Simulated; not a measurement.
# Mg2Sb2Eu, PBE: a self-consistent calculation at fixed positions

Program: an electronic-structure code (development build), plane waves with its own PAW datasets. The cell is strained, with displaced atoms. It was generated, and needn't be a real material.

## Input

Lengths are in Å, energies in eV and positions fractional. Keys for the starting density, mixing and convergence are left out.

```yaml
crystal:
  lattice:
    - [4.602095, -0.026792, 0.000474]
    - [-2.32425, 3.967704, -0.006921]
    - [0.00078, -0.012696, 7.599928]
  atoms:
    - { symbol: Mg, position: [0.340078, 0.673978, 0.631594] }
    - { symbol: Mg, position: [0.673495, 0.327273, 0.369626] }
    - { symbol: Sb, position: [0.677316, 0.345344, 0.735752] }
    - { symbol: Sb, position: [0.33395, 0.660825, 0.253768] }
    - { symbol: Eu, position: [0.00963, 0.998001, 0.998321] }
kpoints:
  mp_grid: { grid: [5, 5, 3], shift: [0.0, 0.0, 0.0] }
magnetization:
  spin_polarized: false
scf:
  occupations: { method: fermi_dirac }
  lower_state_search: "off"
hamiltonian:
  pseudopotentials: { kind: paw }
  xc: pbe
basis:
  ecutwfc: 420
```

## Result

- Free energy: -25579.7662 eV per cell, -5115.9532 eV per atom (its zero depends on the PAW datasets)
- Energy extrapolated to zero smearing: -25579.2901 eV per cell
- Valence electrons: 67
- k-points at the start of the run: 38
- Spin: not polarised

Electrons near each atom are the smooth valence density's integral over a sphere (radii in Å: Mg 1.40, Sb 1.40, Eu 1.40). The spheres may overlap, only waves up to 11 Å⁻¹ are summed, and the values aren't ionic charges.

| Atom | Electrons |
|---|---|
| Mg 1 | 9.00 |
| Mg 2 | 8.99 |
| Sb 3 | 13.33 |
| Sb 4 | 13.31 |
| Eu 5 | 14.72 |

Long-wave Fourier components of the smooth valence density, as its integral over the cell times exp(-iG·r), in electrons:

| h k l | d, Å | Re | Im |
|---|---|---|---|
| 0 0 1 | 7.600 | 1.06 | 0.15 |
| 1 -1 0 | 3.998 | -7.13 | -0.38 |
| 1 0 0 | 3.957 | -6.37 | -0.01 |
| 0 1 0 | 3.954 | -7.43 | 0.41 |
| 0 0 2 | 3.800 | -10.7 | -1.14 |
| 1 -1 1 | 3.541 | 25.4 | -0.21 |
| 1 -1 -1 | 3.535 | 8.60 | -0.59 |
| 0 1 -1 | 3.513 | 9.28 | 0.88 |
| 1 0 -1 | 3.512 | 24.7 | -1.85 |
| 1 0 1 | 3.508 | 8.38 | -1.19 |
| 0 1 1 | 3.503 | 23.3 | 0.53 |
| 1 -1 2 | 2.757 | 27.1 | -0.71 |
| 1 -1 -2 | 2.752 | 7.44 | -1.28 |
| 0 1 -2 | 2.744 | 7.85 | -1.02 |

This state isn't known to be the ground state.
